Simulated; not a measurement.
# ZnHo, HSE06: a self-consistent calculation at fixed positions

Program: an electronic-structure code (development build), plane waves with its own PAW datasets. The cell is a known structure type with other elements put in, at an estimated volume. It was generated, and needn't be a real material.

## Input

Lengths are in Å, energies in eV and positions fractional. Keys for the starting density, mixing and convergence are left out.

```yaml
crystal:
  lattice:
    - [3.500375, 0.0, 0.0]
    - [0.0, 3.500375, 0.0]
    - [0.0, 0.0, 3.500375]
  atoms:
    - { symbol: Zn, position: [0.5, 0.5, 0.5] }
    - { symbol: Ho, position: [0.0, 0.0, 0.0], spin: 4.0 }
kpoints:
  mp_grid: { grid: [3, 3, 3], shift: [0, 0, 0] }
magnetization:
  spin_polarized: true
scf:
  occupations: { method: fermi_dirac }
hamiltonian:
  pseudopotentials: { kind: paw }
  xc: hse06
basis:
  ecutwfc: 420
```

## Result

The hybrid ran on the mesh above. Its free energy and density were then corrected to a 5×5×5 mesh, by adding the change that a PBE run showed between the two meshes.

- Free energy: -14639.6080 eV per cell, -7319.8040 eV per atom (its zero depends on the PAW datasets)
- Valence electrons: 33
- Spin: collinear
- Total spin moment of the cell: about 4.5 μB

Electrons near each atom are the smooth valence density's integral over a sphere (radii in Å: Zn 1.40, Ho 1.40). The spheres may overlap, only waves up to 11 Å⁻¹ are summed, and the values aren't ionic charges. The spin moments are the program's own, from other spheres that don't overlap.

| Atom | Electrons | Spin moment, μB |
|---|---|---|
| Zn 1 | 11.29 | 0.09 |
| Ho 2 | 18.71 | 4.11 |

Long-wave Fourier components of the smooth valence density, as its integral over the cell times exp(-iG·r), in electrons:

| h k l | d, Å | Re | Im |
|---|---|---|---|
| 0 0 1 | 3.500 | 5.53 | 0.00 |
| 0 1 0 | 3.500 | 5.53 | 0.00 |
| 1 0 0 | 3.500 | 5.53 | 0.00 |
| 0 1 1 | 2.475 | 19.0 | 0.00 |
| 0 1 -1 | 2.475 | 19.0 | 0.00 |
| 1 0 1 | 2.475 | 19.0 | 0.00 |
| 1 0 -1 | 2.475 | 19.0 | 0.00 |
| 1 1 0 | 2.475 | 19.0 | 0.00 |
| 1 -1 0 | 2.475 | 19.0 | 0.00 |
| 1 1 1 | 2.021 | 3.09 | 0.00 |
| 1 1 -1 | 2.021 | 3.08 | 0.00 |
| 1 -1 1 | 2.021 | 3.08 | 0.00 |
| 1 -1 -1 | 2.021 | 3.08 | 0.00 |
| 0 0 2 | 1.750 | 13.5 | 0.00 |

This state isn't known to be the ground state. A hybrid can settle in a wrong state on a partly filled d or f shell, so these values are doubtful.
